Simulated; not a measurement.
# F4Cu2, PBE0: a self-consistent calculation at fixed positions

Program: an electronic-structure code (development build), plane waves with its own PAW datasets. The cell is a known structure type with other elements put in, at an estimated volume. It was generated, and needn't be a real material.

## Input

Lengths are in Å, energies in eV and positions fractional. Keys for the starting density, mixing and convergence are left out.

```yaml
crystal:
  lattice:
    - [4.836592, 0.0, 0.0]
    - [0.0, 4.836592, 0.0]
    - [0.0, 0.0, 3.257625]
  atoms:
    - { symbol: F, position: [0.305, 0.305, 0.0] }
    - { symbol: F, position: [0.195, 0.805, 0.5] }
    - { symbol: F, position: [0.695, 0.695, 0.0] }
    - { symbol: F, position: [0.805, 0.195, 0.5] }
    - { symbol: Cu, position: [0.0, 0.0, 0.0], spin: 1.0 }
    - { symbol: Cu, position: [0.5, 0.5, 0.5], spin: -1.0 }
kpoints:
  mp_grid: { grid: [4, 4, 6], shift: [0, 0, 0] }
magnetization:
  spin_polarized: true
scf:
  occupations: { method: fermi_dirac }
hamiltonian:
  pseudopotentials: { kind: paw }
  xc: pbe0
basis:
  ecutwfc: 420
```

## Result

- Free energy: -16480.3869 eV per cell, -2746.7311 eV per atom (its zero depends on the PAW datasets)
- Energy extrapolated to zero smearing: -16480.3869 eV per cell
- Valence electrons: 66
- k-points at the start of the run: 28
- Spin: collinear
- Total spin moment of the cell: about 0.0 μB

Electrons near each atom are the smooth valence density's integral over a sphere (radii in Å: F 0.96, Cu 1.40). The spheres may overlap, only waves up to 11 Å⁻¹ are summed, and the values aren't ionic charges. The spin moments are the program's own, from other spheres that don't overlap.

| Atom | Electrons | Spin moment, μB |
|---|---|---|
| F 1 | 6.75 | 0.02 |
| F 2 | 6.75 | -0.02 |
| F 3 | 6.75 | 0.02 |
| F 4 | 6.75 | -0.02 |
| Cu 5 | 18.16 | 0.87 |
| Cu 6 | 18.16 | -0.87 |

Long-wave Fourier components of the smooth valence density, as its integral over the cell times exp(-iG·r), in electrons:

| h k l | d, Å | Re | Im |
|---|---|---|---|
| 1 1 0 | 3.420 | 32.7 | 0.00 |
| 1 -1 0 | 3.420 | 32.7 | 0.00 |
| 0 1 1 | 2.702 | 20.3 | 0.00 |
| 0 1 -1 | 2.702 | 20.3 | 0.00 |
| 1 0 1 | 2.702 | 20.3 | 0.00 |
| 1 0 -1 | 2.702 | 20.3 | 0.00 |
| 0 2 0 | 2.418 | 11.2 | 0.00 |
| 2 0 0 | 2.418 | 11.2 | 0.00 |
| 1 1 1 | 2.359 | -16.5 | 0.00 |
| 1 1 -1 | 2.359 | -16.5 | 0.00 |
| 1 -1 1 | 2.359 | 16.5 | 0.00 |
| 1 -1 -1 | 2.359 | 16.5 | 0.00 |
| 1 2 0 | 2.163 | 10.6 | 0.00 |
| 1 -2 0 | 2.163 | -10.6 | 0.00 |

This state isn't known to be the ground state.
